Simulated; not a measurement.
# VCl2, a composed functional: a self-consistent calculation at fixed positions

Program: an electronic-structure code (development build), plane waves with its own PAW datasets. The cell is strained, with displaced atoms. It was generated, and needn't be a real material.

## Input

Lengths are in Å, energies in eV and positions fractional. Keys for the starting density, mixing and convergence are left out.

```yaml
crystal:
  lattice:
    - [1.763517, 3.063928, 0.007901]
    - [-1.846156, 3.111639, -0.027667]
    - [0.057601, -0.018482, 5.574498]
  atoms:
    - { symbol: V, position: [0.004659, 0.970952, 0.993974], spin: 2.0 }
    - { symbol: Cl, position: [0.326967, 0.270272, 0.243096] }
    - { symbol: Cl, position: [0.694269, 0.654913, 0.777078] }
kpoints:
  mp_grid: { grid: [6, 6, 3], shift: [0, 0, 0] }
magnetization:
  spin_polarized: true
scf:
  occupations: { method: fermi_dirac }
hamiltonian:
  pseudopotentials: { kind: paw }
  xc:
    exchange: pbe
    correlation: pbe
    exx: [{ coeff: 0.261, omega: 0.779 }, { coeff: 0.097 }]
basis:
  ecutwfc: 420
```

## Result

- Free energy: -5076.2889 eV per cell, -1692.0963 eV per atom (its zero depends on the PAW datasets)
- Energy extrapolated to zero smearing: -5076.2889 eV per cell
- Valence electrons: 27
- k-points at the start of the run: 56
- Spin: collinear
- Total spin moment of the cell: about 3.0 μB

Electrons near each atom are the smooth valence density's integral over a sphere (radii in Å: V 1.40, Cl 1.28). The spheres may overlap, only waves up to 11 Å⁻¹ are summed, and the values aren't ionic charges. The spin moments are the program's own, from other spheres that don't overlap.

| Atom | Electrons | Spin moment, μB |
|---|---|---|
| V 1 | 12.17 | 2.34 |
| Cl 2 | 6.32 | 0.01 |
| Cl 3 | 6.38 | 0.01 |

Long-wave Fourier components of the smooth valence density, as the integral over the cell of the density times exp(-iG·r), in electrons:

| h k l | d, Å | Re | Im |
|---|---|---|---|
| 0 0 1 | 5.574 | 12.3 | 0.32 |
| 0 1 0 | 3.152 | 5.93 | 0.95 |
| 1 1 0 | 3.087 | 3.27 | 0.42 |
| 1 0 0 | 3.080 | 5.57 | -0.04 |
| 0 0 2 | 2.787 | 1.93 | 1.39 |
| 0 1 -1 | 2.768 | 13.1 | 2.76 |
| 0 1 1 | 2.720 | 1.84 | 0.70 |
| 1 0 1 | 2.712 | 2.10 | 0.82 |
| 1 1 -1 | 2.707 | 3.19 | -0.18 |
| 1 1 1 | 2.693 | 11.2 | 1.85 |
| 1 0 -1 | 2.680 | 12.8 | -0.54 |
| 0 1 -2 | 2.109 | 7.96 | 1.32 |
| 1 0 2 | 2.081 | 6.62 | 0.18 |
| 1 1 -2 | 2.075 | 7.68 | 0.95 |

This state isn't known to be the ground state.
